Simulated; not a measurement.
# Co2C2S2, PBE +U with spin-orbit coupling: a self-consistent calculation at fixed positions

Program: an electronic-structure code (development build), plane waves with its own PAW datasets. The cell is a known structure type with other elements put in, at an estimated volume. It was generated, and needn't be a real material.

## Input

Lengths are in Å, energies in eV and positions fractional. Keys for the starting density, mixing and convergence are left out.

```yaml
crystal:
  lattice:
    - [0.0, 0.0, 4.27162622]
    - [3.10811707, 0.0, 0.0]
    - [1.55405803, 5.3700454, -2.13581361]
  atoms:
    - { symbol: Co, position: [0.6232, 0.8768, 0.2464], spin: 3, spin_axis: [0.97639, -0.19298, 0.09706] }
    - { symbol: Co, position: [0.3768, 0.1232, 0.7536], spin: 3, spin_axis: [0.97639, -0.19298, 0.09706] }
    - { symbol: C, position: [0.235, 0.5, 0.0] }
    - { symbol: C, position: [0.765, 0.5, 0.0] }
    - { symbol: S, position: [0.212, 0.788, 0.424] }
    - { symbol: S, position: [0.788, 0.212, 0.576] }
kpoints:
  mp_grid: { grid: [5, 6, 4], shift: [0.5, 0.0, 0.0] }
magnetization:
  noncollinear: true
  spin_orbit: true
scf:
  occupations: { method: methfessel_paxton, width: 0.14 }
hamiltonian:
  pseudopotentials: { kind: paw_fr }
  xc: pbe
  hubbard:
    projectors: all-electron-ortho-atomic
    sites: [{ species: Co, l: d, u_eff: 1.54 }]
basis:
  ecutwfc: 420
```

## Result

- Free energy: -12549.2703 eV per cell, -2091.5450 eV per atom (its zero depends on the PAW datasets)
- Energy extrapolated to zero smearing: -12549.2704 eV per cell
- Valence electrons: 54
- k-points at the start of the run: 62
- Spin: spinor wavefunctions
- Total spin moment of the cell: about (2.2, 0.0, -0.1) μB

Electrons near each atom are the smooth valence density's integral over a sphere (radii in Å: Co 1.39, C 1.06, S 1.32). The spheres may overlap, only waves up to 11 Å⁻¹ are summed, and the values aren't ionic charges. The spin moments are the program's own, under a smooth weight round each atom that overlaps its neighbours', so an atom can show some of a neighbour's spin and they needn't add up to the total.

| Atom | Electrons | Spin moment (x, y, z), μB |
|---|---|---|
| Co 1 | 16.89 | 1.18, -0.01, -0.03 |
| Co 2 | 16.89 | 1.18, -0.01, -0.03 |
| C 3 | 3.29 | -0.04, 0.00, 0.00 |
| C 4 | 3.29 | -0.04, 0.00, 0.00 |
| S 5 | 5.38 | -0.01, 0.00, 0.00 |
| S 6 | 5.38 | -0.01, 0.00, 0.00 |

Eigenvalues of the Hubbard occupation matrices (spin and orbital together):

- Co 1 3d: 0.36 0.42 0.76 0.80 0.81 0.88 0.89 0.90 0.90 0.95
- Co 2 3d: 0.36 0.42 0.76 0.80 0.81 0.88 0.89 0.90 0.90 0.95

Long-wave Fourier components of the smooth valence density, as its integral over the cell times exp(-iG·r), in electrons:

| h k l | d, Å | Re | Im |
|---|---|---|---|
| 0 0 1 | 5.370 | -0.78 | 0.00 |
| 1 0 -1 | 3.969 | -17.9 | 0.00 |
| 1 0 0 | 3.969 | -17.9 | 0.00 |
| 0 1 0 | 2.986 | 14.7 | 0.00 |
| 0 1 1 | 2.986 | 14.7 | 0.00 |
| 1 0 -2 | 2.744 | 13.9 | 0.00 |
| 1 0 1 | 2.744 | 13.9 | 0.00 |
| 0 0 2 | 2.685 | -17.4 | 0.00 |
| 1 -1 -1 | 2.513 | -19.4 | 0.00 |
| 1 1 0 | 2.513 | -19.4 | 0.00 |
| 0 1 -1 | 2.347 | -19.7 | 0.00 |
| 0 1 2 | 2.347 | -19.7 | 0.00 |
| 1 1 -1 | 2.276 | -3.06 | 0.00 |
| 1 -1 0 | 2.276 | -3.06 | 0.00 |

This state isn't known to be the ground state.
